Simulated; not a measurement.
# In2Ag2, a composed functional: a self-consistent calculation at fixed positions

Program: an electronic-structure code (development build), plane waves with its own PAW datasets. The cell is a known structure type with other elements put in, at an estimated volume. It was generated, and needn't be a real material.

## Input

Lengths are in Å, energies in eV and positions fractional. Keys for the starting density, mixing and convergence are left out.

```yaml
crystal:
  lattice:
    - [3.243789, 0.0, 0.0]
    - [-1.621894, 2.809218, 0.0]
    - [-1.621894, 0.936406, 9.769512]
  atoms:
    - { symbol: In, position: [0.37457, 0.62543, 0.12371] }
    - { symbol: In, position: [0.62543, 0.37457, 0.87629] }
    - { symbol: Ag, position: [0.8782, 0.1218, 0.6346] }
    - { symbol: Ag, position: [0.1218, 0.8782, 0.3654] }
kpoints:
  mp_grid: { grid: [6, 6, 2], shift: [0.5, 0.5, 0.5] }
magnetization:
  spin_polarized: false
scf:
  occupations: { method: fermi_dirac, width: 0.0173 }
  lower_state_search: "off"
hamiltonian:
  pseudopotentials: { kind: paw }
  xc:
    exchange: { pbe: { weight: 1.0, kappa: 1.276, mu: 0.2685 } }
    correlation: pbe
basis:
  ecutwfc: 420
```

## Result

- Free energy: -26565.1844 eV per cell, -6641.2961 eV per atom (its zero depends on the PAW datasets)
- Energy extrapolated to zero smearing: -26565.1833 eV per cell
- Valence electrons: 64
- k-points at the start of the run: 21
- Spin: not polarised

Electrons near each atom are the smooth valence density's integral over a sphere (radii in Å: In 1.40, Ag 1.40). The spheres may overlap, only waves up to 11 Å⁻¹ are summed, and the values aren't ionic charges.

| Atom | Electrons |
|---|---|
| In 1 | 11.48 |
| In 2 | 11.48 |
| Ag 3 | 17.91 |
| Ag 4 | 17.91 |

Long-wave Fourier components of the smooth valence density, as its integral over the cell times exp(-iG·r), in electrons:

| h k l | d, Å | Re | Im |
|---|---|---|---|
| 0 0 1 | 9.770 | -6.76 | 0.00 |
| 0 0 2 | 4.885 | -3.54 | 0.00 |
| 0 0 3 | 3.256 | 10.9 | 0.00 |
| 0 1 0 | 2.796 | 7.30 | 0.00 |
| 1 -1 -1 | 2.796 | 7.27 | 0.00 |
| 1 0 0 | 2.796 | 7.30 | 0.00 |
| 0 1 1 | 2.759 | 0.90 | 0.00 |
| 1 0 -1 | 2.759 | 0.90 | 0.00 |
| 1 -1 0 | 2.759 | 0.89 | 0.00 |
| 0 1 -1 | 2.623 | -35.8 | 0.00 |
| 1 0 1 | 2.623 | -35.8 | 0.00 |
| 1 -1 -2 | 2.623 | -35.8 | 0.00 |
| 0 1 2 | 2.533 | -8.12 | 0.00 |
| 1 0 -2 | 2.533 | -8.12 | 0.00 |

This state isn't known to be the ground state.
